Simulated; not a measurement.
# V2Zn2Cu2O8, PBE: a self-consistent calculation at fixed positions

Program: an electronic-structure code (development build), plane waves with its own PAW datasets. The cell is a known structure type with other elements put in, then strained and with its atoms displaced. It was generated, and needn't be a real material.

## Input

Lengths are in Å, energies in eV and positions fractional. Keys for the starting density, mixing and convergence are left out.

```yaml
crystal:
  lattice:
    - [2.871482, 4.411281, -0.028329]
    - [2.825746, -4.381406, -0.02531]
    - [0.060104, 0.00221, -6.714406]
  atoms:
    - { symbol: V, position: [0.365876, 0.634028, 0.2501] }
    - { symbol: V, position: [0.643872, 0.366661, 0.755252] }
    - { symbol: Zn, position: [0.00357, 0.004525, 0.50026] }
    - { symbol: Zn, position: [0.00505, 4.4e-05, 0.9981] }
    - { symbol: Cu, position: [0.682264, 0.310799, 0.243985] }
    - { symbol: Cu, position: [0.309941, 0.691323, 0.748135] }
    - { symbol: O, position: [0.718235, 0.768737, 0.249384] }
    - { symbol: O, position: [0.290675, 0.250782, 0.744288] }
    - { symbol: O, position: [0.768688, 0.719634, 0.755402] }
    - { symbol: O, position: [0.238517, 0.287518, 0.242404] }
    - { symbol: O, position: [0.262399, 0.749892, 0.454757] }
    - { symbol: O, position: [0.734747, 0.257276, 0.962141] }
    - { symbol: O, position: [0.753517, 0.25267, 0.540396] }
    - { symbol: O, position: [0.252034, 0.748146, 0.040812] }
kpoints:
  mp_grid: { grid: [4, 4, 3], shift: [0.5, 0.5, 0.5] }
magnetization:
  spin_polarized: false
scf:
  occupations: { method: fermi_dirac }
  lower_state_search: "off"
hamiltonian:
  pseudopotentials: { kind: paw }
  xc: pbe
basis:
  ecutwfc: 420
```

## Result

- Free energy: -30254.5605 eV per cell, -2161.0400 eV per atom (its zero depends on the PAW datasets)
- Energy extrapolated to zero smearing: -30254.5584 eV per cell
- Valence electrons: 136
- k-points at the start of the run: 24
- Spin: not polarised

Electrons near each atom are the smooth valence density's integral over a sphere (radii in Å: V 1.40, Zn 1.40, Cu 1.40, O 0.95). The spheres may overlap, only waves up to 11 Å⁻¹ are summed, and the values aren't ionic charges.

| Atom | Electrons |
|---|---|
| V 1 | 15.21 |
| V 2 | 15.12 |
| Zn 3 | 10.94 |
| Zn 4 | 10.96 |
| Cu 5 | 18.48 |
| Cu 6 | 18.43 |
| O 7 | 5.71 |
| O 8 | 5.70 |
| O 9 | 5.72 |
| O 10 | 5.75 |
| O 11 | 5.73 |
| O 12 | 5.76 |
| O 13 | 5.68 |
| O 14 | 5.70 |

Long-wave Fourier components of the smooth valence density, as its integral over the cell times exp(-iG·r), in electrons:

| h k l | d, Å | Re | Im |
|---|---|---|---|
| 0 0 1 | 6.713 | 1.17 | -0.12 |
| 1 0 0 | 4.804 | -8.75 | -0.42 |
| 0 1 0 | 4.758 | -8.23 | -0.14 |
| 1 -1 0 | 4.396 | -7.88 | -0.75 |
| 1 0 1 | 3.936 | 8.86 | 2.23 |
| 0 1 1 | 3.910 | -10.8 | -0.68 |
| 1 0 -1 | 3.878 | -9.99 | -0.36 |
| 0 1 -1 | 3.855 | 9.48 | -0.35 |
| 1 -1 1 | 3.679 | 2.34 | -2.86 |
| 1 -1 -1 | 3.677 | -2.55 | -1.37 |
| 0 0 2 | 3.357 | -32.9 | -1.17 |
| 1 1 0 | 2.848 | 60.4 | 0.18 |
| 1 0 2 | 2.772 | 37.1 | -0.17 |
| 0 1 2 | 2.763 | 36.0 | -0.27 |

This state isn't known to be the ground state.
